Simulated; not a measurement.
# Sb4Ag2Ce2, PBE: a self-consistent calculation at fixed positions

Program: an electronic-structure code (development build), plane waves with its own PAW datasets. The cell is strained, with displaced atoms. It was generated, and needn't be a real material.

## Input

Lengths are in Å, energies in eV and positions fractional. Keys for the starting density, mixing and convergence are left out.

```yaml
crystal:
  lattice:
    - [4.321664, -0.004627, -0.08185]
    - [-0.004627, 4.404852, 0.042076]
    - [-0.201095, 0.103375, 10.460103]
  atoms:
    - { symbol: Sb, position: [0.647666, 0.249499, 0.98734] }
    - { symbol: Sb, position: [0.261886, 0.711551, 0.997987] }
    - { symbol: Ag, position: [0.709194, 0.215361, 0.507464] }
    - { symbol: Ag, position: [0.207595, 0.754158, 0.527517] }
    - { symbol: Sb, position: [0.263309, 0.203706, 0.656335] }
    - { symbol: Sb, position: [0.72414, 0.711677, 0.335695] }
    - { symbol: Ce, position: [0.361923, 0.203573, 0.243126] }
    - { symbol: Ce, position: [0.716905, 0.719484, 0.76006] }
kpoints:
  mp_grid: { grid: [4, 4, 2], shift: [0.5, 0.5, 0.5] }
magnetization:
  spin_polarized: false
scf:
  occupations: { method: fermi_dirac }
  lower_state_search: "off"
hamiltonian:
  pseudopotentials: { kind: paw }
  xc: pbe
basis:
  ecutwfc: 420
```

## Result

- Free energy: -54272.8848 eV per cell, -6784.1106 eV per atom (its zero depends on the PAW datasets)
- Energy extrapolated to zero smearing: -54272.6466 eV per cell
- Valence electrons: 122
- k-points at the start of the run: 16
- Spin: not polarised

Electrons near each atom are the smooth valence density's integral over a sphere (radii in Å: Sb 1.40, Ag 1.40, Ce 1.40). The spheres may overlap, only waves up to 11 Å⁻¹ are summed, and the values aren't ionic charges.

| Atom | Electrons |
|---|---|
| Sb 1 | 13.27 |
| Sb 2 | 13.23 |
| Ag 3 | 18.28 |
| Ag 4 | 18.30 |
| Sb 5 | 13.47 |
| Sb 6 | 13.33 |
| Ce 7 | 9.44 |
| Ce 8 | 9.37 |

Long-wave Fourier components of the smooth valence density, as its integral over the cell times exp(-iG·r), in electrons:

| h k l | d, Å | Re | Im |
|---|---|---|---|
| 0 0 1 | 10.453 | -21.9 | 4.92 |
| 0 0 2 | 5.226 | 28.8 | -5.03 |
| 0 1 0 | 4.404 | 2.34 | 0.38 |
| 1 0 0 | 4.319 | -16.6 | -0.67 |
| 0 1 1 | 4.087 | -3.13 | 1.89 |
| 1 0 -1 | 4.047 | -14.1 | -5.47 |
| 0 1 -1 | 4.031 | -10.2 | -1.71 |
| 1 0 1 | 3.939 | 1.73 | 2.02 |
| 0 0 3 | 3.484 | 11.7 | 13.1 |
| 0 1 2 | 3.401 | -13.1 | -7.04 |
| 1 0 -2 | 3.394 | 22.1 | -0.92 |
| 0 1 -2 | 3.336 | 13.8 | 3.70 |
| 1 0 2 | 3.269 | -23.0 | -5.41 |
| 1 -1 0 | 3.086 | -16.4 | -14.8 |

This state isn't known to be the ground state.
